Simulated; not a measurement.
# Ti2Sr3O5Cl2, BLYP: a self-consistent calculation at fixed positions

Program: an electronic-structure code (development build), plane waves with its own PAW datasets. The cell is a known structure type with other elements put in, at an estimated volume. It was generated, and needn't be a real material.

## Input

Lengths are in Å, energies in eV and positions fractional. Keys for the starting density, mixing and convergence are left out.

```yaml
crystal:
  lattice:
    - [0.0, 3.92793476, 0.0]
    - [3.92793476, 0.0, 0.0]
    - [1.96396738, 1.96396738, -11.81333412]
  atoms:
    - { symbol: Ti, position: [0.42101, 0.42101, 0.15798] }
    - { symbol: Ti, position: [0.57899, 0.57899, 0.84202] }
    - { symbol: Sr, position: [0.0, 0.0, 0.0] }
    - { symbol: O, position: [0.5, 0.5, 0.0] }
    - { symbol: Cl, position: [0.29498, 0.29498, 0.41004] }
    - { symbol: Cl, position: [0.70502, 0.70502, 0.58996] }
    - { symbol: O, position: [0.0901, 0.5901, 0.8198] }
    - { symbol: O, position: [0.5901, 0.0901, 0.8198] }
    - { symbol: O, position: [0.9099, 0.4099, 0.1802] }
    - { symbol: O, position: [0.4099, 0.9099, 0.1802] }
    - { symbol: Sr, position: [0.15742, 0.15742, 0.68516] }
    - { symbol: Sr, position: [0.84258, 0.84258, 0.31484] }
kpoints:
  mp_grid: { grid: [5, 5, 2], shift: [0.0, 0.0, 0.5] }
magnetization:
  spin_polarized: false
scf:
  occupations: { method: fermi_dirac, width: 0.0111 }
  lower_state_search: "off"
hamiltonian:
  pseudopotentials: { kind: paw }
  xc: blyp
basis:
  ecutwfc: 420
```

## Result

- Free energy: -20719.4490 eV per cell, -1726.6207 eV per atom (its zero depends on the PAW datasets)
- Energy extrapolated to zero smearing: -20719.4475 eV per cell
- Valence electrons: 98
- k-points at the start of the run: 15
- Spin: not polarised

Electrons near each atom are the smooth valence density's integral over a sphere (radii in Å: Ti 1.40, Sr 1.40, O 0.95, Cl 1.28). The spheres may overlap, only waves up to 11 Å⁻¹ are summed, and the values aren't ionic charges.

| Atom | Electrons |
|---|---|
| Ti 1 | 11.97 |
| Ti 2 | 11.97 |
| Sr 3 | 8.05 |
| O 4 | 5.79 |
| Cl 5 | 6.30 |
| Cl 6 | 6.30 |
| O 7 | 5.76 |
| O 8 | 5.76 |
| O 9 | 5.76 |
| O 10 | 5.76 |
| Sr 11 | 8.14 |
| Sr 12 | 8.14 |

Long-wave Fourier components of the smooth valence density, as its integral over the cell times exp(-iG·r), in electrons:

| h k l | d, Å | Re | Im |
|---|---|---|---|
| 0 0 1 | 11.813 | 19.2 | 0.00 |
| 0 0 2 | 5.907 | -15.0 | 0.00 |
| 0 0 3 | 3.938 | -13.5 | 0.00 |
| 0 1 0 | 3.875 | -10.3 | 0.00 |
| 0 1 1 | 3.875 | -10.3 | 0.00 |
| 1 0 0 | 3.875 | -10.3 | 0.00 |
| 1 0 1 | 3.875 | -10.3 | 0.00 |
| 0 1 2 | 3.515 | -5.25 | 0.00 |
| 0 1 -1 | 3.515 | -5.25 | 0.00 |
| 1 0 2 | 3.515 | -5.25 | 0.00 |
| 1 0 -1 | 3.515 | -5.25 | 0.00 |
| 0 1 3 | 3.021 | 6.70 | 0.00 |
| 0 1 -2 | 3.021 | 6.70 | 0.00 |
| 1 0 3 | 3.021 | 6.70 | 0.00 |

This state isn't known to be the ground state.
